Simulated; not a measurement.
# Sb, PBE: a self-consistent calculation at fixed positions

Program: an electronic-structure code (development build), plane waves with its own PAW datasets. The system is an isolated atom, molecule or cluster in a periodic box.

## Input

Lengths are in Å, energies in eV and positions fractional. Keys for the starting density, mixing and convergence are left out.

```yaml
crystal:
  lattice:
    - [10.742802, 0.0, 0.0]
    - [0.0, 10.602174, 0.0]
    - [0.0, 0.0, 9.25711]
  atoms:
    - { symbol: Sb, position: [0.48411, 0.658032, 0.915135] }
kpoints:
  mp_grid: { grid: [1, 1, 1], shift: [0.0, 0.0, 0.0] }
magnetization:
  spin_polarized: false
scf:
  occupations: { method: cold, width: 0.0153 }
  lower_state_search: "off"
hamiltonian:
  pseudopotentials: { kind: paw }
  xc: pbe
basis:
  ecutwfc: 420
```

## Result

- Free energy: -6480.3719 eV per cell, -6480.3719 eV per atom (its zero depends on the PAW datasets)
- Energy extrapolated to zero smearing: -6480.3669 eV per cell
- Valence electrons: 15
- k-points at the start of the run: 1
- Spin: not polarised

Electrons near each atom are the smooth valence density's integral over a sphere (radii in Å: Sb 1.40). The spheres may overlap, only waves up to 11 Å⁻¹ are summed, and the values aren't ionic charges.

| Atom | Electrons |
|---|---|
| Sb 1 | 12.79 |

Long-wave Fourier components of the smooth valence density, as its integral over the cell times exp(-iG·r), in electrons:

| h k l | d, Å | Re | Im |
|---|---|---|---|
| 1 0 0 | 10.743 | -14.1 | -1.42 |
| 0 1 0 | 10.602 | -7.75 | 11.9 |
| 0 0 1 | 9.257 | 12.0 | 7.09 |
| 1 1 0 | 7.546 | 8.45 | -10.5 |
| 1 -1 0 | 7.546 | 6.20 | 12.0 |
| 1 0 1 | 7.013 | -10.7 | -7.85 |
| 1 0 -1 | 7.013 | -12.0 | 5.57 |
| 0 1 1 | 6.973 | -11.9 | 5.88 |
| 0 1 -1 | 6.973 | -0.59 | 13.2 |
| 1 1 1 | 5.849 | 11.8 | -4.45 |
| 1 1 -1 | 5.849 | 1.82 | -12.5 |
| 1 -1 1 | 5.849 | -0.70 | 12.6 |
| 1 -1 -1 | 5.849 | 10.7 | 6.70 |
| 2 0 0 | 5.371 | 12.0 | 2.43 |

This state isn't known to be the ground state.
